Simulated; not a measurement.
# Cu3, r2SCAN: a self-consistent calculation at fixed positions

Program: an electronic-structure code (development build), plane waves with its own PAW datasets. The cell is a crystal's, with a point defect. It was generated, and needn't be a real material.

## Input

Lengths are in Å, energies in eV and positions fractional. Keys for the starting density, mixing and convergence are left out.

```yaml
crystal:
  lattice:
    - [3.824092, -0.019163, -0.006329]
    - [-0.019163, 3.852719, 0.003301]
    - [-0.006329, 0.003301, 3.808115]
  atoms:
    - { symbol: Cu, position: [0.441858, 0.036991, 0.917604], spin: 1.0 }
    - { symbol: Cu, position: [0.969014, 0.549432, 0.998445], spin: 1.0 }
    - { symbol: Cu, position: [0.01606, 0.069422, 0.524694], spin: 1.0 }
kpoints:
  mp_grid: { grid: [5, 5, 5], shift: [0.5, 0.5, 0.5] }
magnetization:
  spin_polarized: true
scf:
  occupations: { method: fermi_dirac }
hamiltonian:
  pseudopotentials: { kind: paw }
  xc: r2scan
basis:
  ecutwfc: 500
```

## Result

- Free energy: -19891.2757 eV per cell, -6630.4252 eV per atom (its zero depends on the PAW datasets)
- Energy extrapolated to zero smearing: -19891.2610 eV per cell
- Valence electrons: 57
- k-points at the start of the run: 63
- Spin: collinear, with every site's spin moment under 0.01 μB

Electrons near each atom are the smooth valence density's integral over a sphere (radii in Å: Cu 1.40). The spheres may overlap, only waves up to 11 Å⁻¹ are summed, and the values aren't ionic charges.

| Atom | Electrons |
|---|---|
| Cu 1 | 18.36 |
| Cu 2 | 18.25 |
| Cu 3 | 18.38 |

Long-wave Fourier components of the smooth valence density, as its integral over the cell times exp(-iG·r), in electrons:

| h k l | d, Å | Re | Im |
|---|---|---|---|
| 0 1 0 | 3.853 | 14.8 | -5.55 |
| 1 0 0 | 3.824 | 16.6 | -4.27 |
| 0 0 1 | 3.808 | 14.0 | 10.6 |
| 1 -1 0 | 2.728 | -10.5 | -9.98 |
| 0 1 1 | 2.711 | -11.4 | 15.8 |
| 0 1 -1 | 2.706 | -16.3 | -1.30 |
| 1 0 -1 | 2.703 | -13.8 | 3.84 |
| 1 1 0 | 2.701 | -15.5 | -7.35 |
| 1 0 1 | 2.694 | -8.51 | -4.33 |
| 1 -1 -1 | 2.221 | -34.0 | -12.6 |
| 1 -1 1 | 2.214 | -28.2 | -19.3 |
| 1 1 -1 | 2.204 | -34.9 | 10.7 |
| 1 1 1 | 2.202 | -31.3 | 1.70 |
| 0 2 0 | 1.926 | 26.1 | -19.9 |

This state isn't known to be the ground state.
